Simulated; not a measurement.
# BeK3RbAs2, LDA with spin-orbit coupling: a self-consistent calculation at fixed positions

Program: an electronic-structure code (development build), plane waves with its own PAW datasets. The cell is a crystal's, with a point defect. It was generated, and needn't be a real material.

## Input

Lengths are in Å, energies in eV and positions fractional. Keys for the starting density, mixing and convergence are left out.

```yaml
crystal:
  lattice:
    - [2.828662, 4.974111, -0.09564]
    - [-2.872825, 4.999609, -0.060703]
    - [-0.038171, -3.461222, 8.490203]
  atoms:
    - { symbol: Be, position: [0.989456, 0.011176, 0.001709] }
    - { symbol: K, position: [0.332224, 0.388986, 0.142285] }
    - { symbol: Rb, position: [0.653562, 0.566806, 0.894923] }
    - { symbol: As, position: [0.089284, 0.072845, 0.25322] }
    - { symbol: As, position: [0.956522, 0.924445, 0.773096] }
    - { symbol: K, position: [0.205935, 0.193592, 0.655307] }
    - { symbol: K, position: [0.727723, 0.84331, 0.357127] }
kpoints:
  mp_grid: { grid: [4, 4, 2], shift: [0.5, 0.5, 0.0] }
magnetization:
  noncollinear: true
  spin_orbit: true
scf:
  occupations: { method: fermi_dirac }
hamiltonian:
  pseudopotentials: { kind: paw_fr }
  xc: lda
basis:
  ecutwfc: 420
```

## Result

- Free energy: -17298.2641 eV per cell, -2471.1806 eV per atom (its zero depends on the PAW datasets)
- Energy extrapolated to zero smearing: -17298.2632 eV per cell
- Valence electrons: 68
- k-points at the start of the run: 16
- Spin: spinor wavefunctions, with every site's spin moment under 0.01 μB

Electrons near each atom are the smooth valence density's integral over a sphere (radii in Å: Be 1.31, K 1.40, Rb 1.40, As 1.40). The spheres may overlap, only waves up to 11 Å⁻¹ are summed, and the values aren't ionic charges.

| Atom | Electrons |
|---|---|
| Be 1 | 2.20 |
| K 2 | 7.84 |
| Rb 3 | 7.48 |
| As 4 | 14.06 |
| As 5 | 14.18 |
| K 6 | 7.84 |
| K 7 | 7.84 |

Long-wave Fourier components of the smooth valence density, as its integral over the cell times exp(-iG·r), in electrons:

| h k l | d, Å | Re | Im |
|---|---|---|---|
| 0 0 1 | 8.434 | 5.24 | -1.27 |
| 1 1 -1 | 4.921 | 14.6 | -3.38 |
| 0 1 0 | 4.871 | 19.5 | -2.40 |
| 1 0 0 | 4.814 | 18.5 | -3.84 |
| 1 0 -1 | 4.635 | 4.68 | -3.47 |
| 0 1 -1 | 4.633 | -2.02 | 0.85 |
| 1 1 0 | 4.588 | 5.59 | -2.70 |
| 0 0 2 | 4.217 | -26.8 | 3.70 |
| 1 1 -2 | 3.978 | -13.4 | -3.57 |
| 0 1 1 | 3.898 | -14.2 | -0.29 |
| 1 0 1 | 3.839 | -9.05 | 4.10 |
| 1 0 -2 | 3.579 | 0.73 | 4.78 |
| 0 1 -2 | 3.554 | -3.90 | -2.13 |
| 1 1 1 | 3.496 | 2.82 | 5.05 |

This state isn't known to be the ground state.
